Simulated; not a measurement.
# CoIn2, PBE: a self-consistent calculation at fixed positions

Program: an electronic-structure code (development build), plane waves with its own PAW datasets. The system is an isolated atom, molecule or cluster in a periodic box.

## Input

Lengths are in Å, energies in eV and positions fractional. Keys for the starting density, mixing and convergence are left out.

```yaml
crystal:
  lattice:
    - [12.675469, 0.0, 0.0]
    - [0.0, 13.126663, 0.0]
    - [0.0, 0.0, 13.200072]
  atoms:
    - { symbol: Co, position: [0.413571466, 0.531881437, 0.527223091], spin: -3.24 }
    - { symbol: In, position: [0.462666115, 0.399356043, 0.397135127] }
    - { symbol: In, position: [0.586428534, 0.600643957, 0.602864873] }
kpoints:
  mp_grid: { grid: [1, 1, 1], shift: [0.0, 0.0, 0.0] }
magnetization:
  spin_polarized: true
scf:
  occupations: { method: fermi_dirac, width: 0.0191 }
  lower_state_search: "off"
hamiltonian:
  pseudopotentials: { kind: paw }
  xc: pbe
total_charge: 1
basis:
  ecutwfc: 420
```

## Result

- Free energy: -16312.1717 eV per cell, -5437.3906 eV per atom (its zero depends on the PAW datasets)
- Valence electrons: 42
- Spin: collinear
- Total spin moment of the cell: about -2.0 μB

Electrons near each atom are the smooth valence density's integral over a sphere (radii in Å: Co 1.39, In 1.40). The spheres may overlap, only waves up to 11 Å⁻¹ are summed, and the values aren't ionic charges. The spin moments are the program's own, from other spheres that don't overlap.

| Atom | Electrons | Spin moment, μB |
|---|---|---|
| Co 1 | 16.08 | -1.97 |
| In 2 | 11.28 | 0.01 |
| In 3 | 11.27 | 0.01 |

Long-wave Fourier components of the smooth valence density, as its integral over the cell times exp(-iG·r), in electrons:

| h k l | d, Å | Re | Im |
|---|---|---|---|
| 0 0 1 | 13.200 | -35.8 | 2.81 |
| 0 1 0 | 13.127 | -35.9 | 3.29 |
| 1 0 0 | 12.675 | -36.4 | -5.06 |
| 0 1 1 | 9.308 | 22.0 | -5.92 |
| 0 1 -1 | 9.308 | 39.9 | -0.47 |
| 1 0 1 | 9.143 | 27.1 | 4.07 |
| 1 0 -1 | 9.143 | 34.9 | 7.09 |
| 1 1 0 | 9.118 | 27.5 | 3.57 |
| 1 -1 0 | 9.118 | 34.6 | 7.44 |
| 1 1 1 | 7.502 | -13.7 | -3.08 |
| 1 1 -1 | 7.502 | -35.0 | -4.54 |
| 1 -1 1 | 7.502 | -34.3 | -5.38 |
| 1 -1 -1 | 7.502 | -24.1 | -10.5 |
| 0 0 2 | 6.600 | 21.0 | -5.29 |

This state isn't known to be the ground state.
